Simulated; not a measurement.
# SeEr, revPBE +U with spin-orbit coupling: a self-consistent calculation at fixed positions

Program: an electronic-structure code (development build), plane waves with its own PAW datasets. The cell is a known structure type with other elements put in, at an estimated volume. It was generated, and needn't be a real material.

## Input

Lengths are in Å, energies in eV and positions fractional. Keys for the starting density, mixing and convergence are left out.

```yaml
crystal:
  lattice:
    - [0.0, 2.849388, 2.849388]
    - [2.849388, 0.0, 2.849388]
    - [2.849388, 2.849388, 0.0]
  atoms:
    - { symbol: Se, position: [0.5, 0.5, 0.5] }
    - { symbol: Er, position: [0.0, 0.0, 0.0], spin: 3, spin_axis: [0.70711, 0.70711, 0.0] }
kpoints:
  mp_grid: { grid: [6, 6, 6], shift: [0.0, 0.0, 0.0] }
magnetization:
  noncollinear: true
  spin_orbit: true
scf:
  occupations: { method: methfessel_paxton, width: 0.0805 }
hamiltonian:
  pseudopotentials: { kind: paw_fr }
  xc: revpbe
  hubbard:
    projectors: all-electron-ortho-atomic
    sites: [{ species: Er, l: f, u_eff: 5.62 }]
basis:
  ecutwfc: 420
```

## Result

- Free energy: -17586.2198 eV per cell, -8793.1099 eV per atom (its zero depends on the PAW datasets)
- Energy extrapolated to zero smearing: -17586.2197 eV per cell
- Valence electrons: 38
- k-points at the start of the run: 46
- Spin: spinor wavefunctions
- Total spin moment of the cell: about (1.1, 1.1, 0.0) μB

Electrons near each atom are the smooth valence density's integral over a sphere (radii in Å: Se 1.40, Er 1.40). The spheres may overlap, only waves up to 11 Å⁻¹ are summed, and the values aren't ionic charges. The spin moments are the program's own, under a smooth weight round each atom that overlaps its neighbours', so an atom can show some of a neighbour's spin and they needn't add up to the total.

| Atom | Electrons | Spin moment (x, y, z), μB |
|---|---|---|
| Se 1 | 15.26 | 0.00, 0.00, 0.00 |
| Er 2 | 20.08 | 1.09, 1.09, 0.00 |

Eigenvalues of the Hubbard occupation matrices (spin and orbital together):

- Er 2 4f: 0.00 0.00 0.96 0.98 0.99 0.99 0.99 0.99 1.00 1.00 1.00 1.00 1.00 1.00

Long-wave Fourier components of the smooth valence density, as its integral over the cell times exp(-iG·r), in electrons:

| h k l | d, Å | Re | Im |
|---|---|---|---|
| 0 0 1 | 3.290 | 3.89 | 0.00 |
| 0 1 0 | 3.290 | 3.88 | 0.00 |
| 1 0 0 | 3.290 | 3.88 | 0.00 |
| 1 1 1 | 3.290 | 3.89 | 0.00 |
| 0 1 1 | 2.849 | 24.8 | 0.00 |
| 1 0 1 | 2.849 | 24.8 | 0.00 |
| 1 1 0 | 2.849 | 24.8 | 0.00 |
| 0 1 -1 | 2.015 | 18.2 | 0.00 |
| 1 0 -1 | 2.015 | 18.2 | 0.00 |
| 1 1 2 | 2.015 | 18.2 | 0.00 |
| 1 2 1 | 2.015 | 18.2 | 0.00 |
| 1 -1 0 | 2.015 | 18.2 | 0.00 |
| 2 1 1 | 2.015 | 18.2 | 0.00 |
| 0 1 2 | 1.718 | 1.96 | 0.00 |

This state isn't known to be the ground state. An open f shell has many self-consistent states, and a run often ends in a higher one.
